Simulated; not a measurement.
# Fe4Ti2Sn2, PBE: a self-consistent calculation at fixed positions

Program: an electronic-structure code (development build), plane waves with its own PAW datasets. The cell is a slab in vacuum. It was generated, and needn't be a real material.

## Input

Lengths are in Å, energies in eV and positions fractional. Keys for the starting density, mixing and convergence are left out.

```yaml
crystal:
  lattice:
    - [4.279501, 0.0, 0.0]
    - [-2.186537, -3.581564, 0.0]
    - [0.0, 0.0, 22.95490069]
  atoms:
    - { symbol: Fe, position: [0.622322, 0.331891, 0.40729874] }
    - { symbol: Fe, position: [0.258761, 0.615666, 0.55129518] }
    - { symbol: Fe, position: [0.93042, 0.985083, 0.47770835] }
    - { symbol: Fe, position: [0.569228, 0.265218, 0.6297087] }
    - { symbol: Ti, position: [0.309217, 0.707785, 0.44241379] }
    - { symbol: Ti, position: [0.912768, 0.962979, 0.59484472] }
    - { symbol: Sn, position: [0.972524, 0.030021, 0.3702913] }
    - { symbol: Sn, position: [0.563114, 0.280358, 0.51804616] }
kpoints:
  mp_grid: { grid: [5, 5, 1], shift: [0.0, 0.5, 0.0] }
magnetization:
  spin_polarized: false
scf:
  occupations: { method: fermi_dirac }
  lower_state_search: "off"
hamiltonian:
  pseudopotentials: { kind: paw }
  xc: pbe
efield:
  axis: 3
  dipole_correction: true
basis:
  ecutwfc: 420
```

## Result

- Free energy: -34966.0592 eV per cell, -4370.7574 eV per atom (its zero depends on the PAW datasets)
- Energy extrapolated to zero smearing: -34965.8733 eV per cell
- Valence electrons: 116
- k-points at the start of the run: 13
- Spin: not polarised

Electrons near each atom are the smooth valence density's integral over a sphere (radii in Å: Fe 1.40, Ti 1.40, Sn 1.40). The spheres may overlap, only waves up to 11 Å⁻¹ are summed, and the values aren't ionic charges.

| Atom | Electrons |
|---|---|
| Fe 1 | 16.02 |
| Fe 2 | 15.98 |
| Fe 3 | 16.15 |
| Fe 4 | 15.48 |
| Ti 5 | 11.32 |
| Ti 6 | 11.02 |
| Sn 7 | 12.48 |
| Sn 8 | 12.84 |

Long-wave Fourier components of the smooth valence density, as its integral over the cell times exp(-iG·r), in electrons:

| h k l | d, Å | Re | Im |
|---|---|---|---|
| 0 0 1 | 22.955 | -99.2 | -0.42 |
| 0 0 2 | 11.477 | 57.8 | 1.00 |
| 0 0 3 | 7.652 | -13.2 | -1.79 |
| 0 0 4 | 5.739 | -15.3 | 2.49 |
| 0 0 5 | 4.591 | 20.6 | -2.42 |
| 0 0 6 | 3.826 | -9.39 | 0.86 |
| 1 -1 0 | 3.695 | 4.74 | -8.28 |
| 1 0 0 | 3.653 | -5.14 | 8.56 |
| 1 -1 1 | 3.648 | -0.12 | -0.43 |
| 1 -1 -1 | 3.648 | -6.22 | 10.1 |
| 1 0 1 | 3.607 | 5.38 | -13.0 |
| 1 0 -1 | 3.607 | 2.64 | 2.41 |
| 0 1 0 | 3.582 | 8.97 | -14.8 |
| 0 1 1 | 3.539 | -4.60 | 6.02 |

This state isn't known to be the ground state.
